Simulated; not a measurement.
# Na4O12, a composed functional: a self-consistent calculation at fixed positions

Program: an electronic-structure code (development build), plane waves with its own PAW datasets. The cell is a slab in vacuum. It was generated, and needn't be a real material.

## Input

Lengths are in Å, energies in eV and positions fractional. Keys for the starting density, mixing and convergence are left out.

```yaml
crystal:
  lattice:
    - [3.462071, 0.0, 0.0]
    - [-1.705704, -3.917698, 0.0]
    - [0.0, 0.0, 30.62418054]
  atoms:
    - { symbol: Na, position: [0.379952, 0.512181, 0.27755845] }
    - { symbol: Na, position: [0.972461, 0.643997, 0.40248869] }
    - { symbol: Na, position: [0.63532, 0.787256, 0.51995954] }
    - { symbol: Na, position: [0.252435, 0.898748, 0.65700572] }
    - { symbol: O, position: [0.68381, 0.08929, 0.33772952] }
    - { symbol: O, position: [0.288643, 0.183184, 0.45996401] }
    - { symbol: O, position: [0.893471, 0.35317, 0.5912982] }
    - { symbol: O, position: [0.482829, 0.453008, 0.71638067] }
    - { symbol: O, position: [0.729387, 0.116181, 0.29714032] }
    - { symbol: O, position: [0.272631, 0.265901, 0.42414427] }
    - { symbol: O, position: [0.95333, 0.358823, 0.54457892] }
    - { symbol: O, position: [0.554475, 0.523615, 0.66553655] }
    - { symbol: O, position: [0.556175, 0.712484, 0.35135322] }
    - { symbol: O, position: [0.129616, 0.87844, 0.47364088] }
    - { symbol: O, position: [0.695406, 0.981842, 0.60247307] }
    - { symbol: O, position: [0.348872, 0.115824, 0.72244155] }
kpoints:
  mp_grid: { grid: [6, 5, 1], shift: [0.5, 0.5, 0.0] }
magnetization:
  spin_polarized: false
scf:
  occupations: { method: gaussian, width: 0.2835 }
  lower_state_search: "off"
hamiltonian:
  pseudopotentials: { kind: paw }
  xc: { exchange: { rpbe: 0.4, slater: 0.6 }, correlation: pbesol }
efield:
  axis: 3
  dipole_correction: true
basis:
  ecutwfc: 420
```

## Result

- Free energy: -12544.7513 eV per cell, -784.0470 eV per atom (its zero depends on the PAW datasets)
- Energy extrapolated to zero smearing: -12544.5278 eV per cell
- Valence electrons: 108
- k-points at the start of the run: 15
- Spin: not polarised

Electrons near each atom are the smooth valence density's integral over a sphere (radii in Å: Na 1.40, O 0.95). The spheres may overlap, only waves up to 11 Å⁻¹ are summed, and the values aren't ionic charges.

| Atom | Electrons |
|---|---|
| Na 1 | 8.31 |
| Na 2 | 8.44 |
| Na 3 | 8.42 |
| Na 4 | 8.57 |
| O 5 | 5.92 |
| O 6 | 6.63 |
| O 7 | 5.54 |
| O 8 | 5.62 |
| O 9 | 5.98 |
| O 10 | 6.25 |
| O 11 | 5.57 |
| O 12 | 5.43 |
| O 13 | 5.51 |
| O 14 | 5.97 |
| O 15 | 5.48 |
| O 16 | 5.65 |

Long-wave Fourier components of the smooth valence density, as the integral over the cell of the density times exp(-iG·r), in electrons:

| h k l | d, Å | Re | Im |
|---|---|---|---|
| 0 0 1 | 30.624 | -69.1 | -0.81 |
| 0 0 2 | 15.312 | -0.07 | 1.08 |
| 0 0 3 | 10.208 | 24.1 | -1.42 |
| 0 0 4 | 7.656 | 0.07 | 2.61 |
| 0 0 5 | 6.125 | -17.0 | -3.89 |
| 0 0 6 | 5.104 | 2.64 | 2.83 |
| 0 0 7 | 4.375 | 12.3 | 1.64 |
| 0 1 0 | 3.918 | 0.54 | 0.13 |
| 0 1 1 | 3.886 | -1.29 | 0.60 |
| 0 1 -1 | 3.886 | -4.79 | -6.42 |
| 0 0 8 | 3.828 | -4.63 | -6.05 |
| 0 1 2 | 3.795 | 3.94 | 3.03 |
| 0 1 -2 | 3.795 | 6.60 | 7.05 |
| 0 1 3 | 3.658 | -0.42 | -0.19 |

This state isn't known to be the ground state.
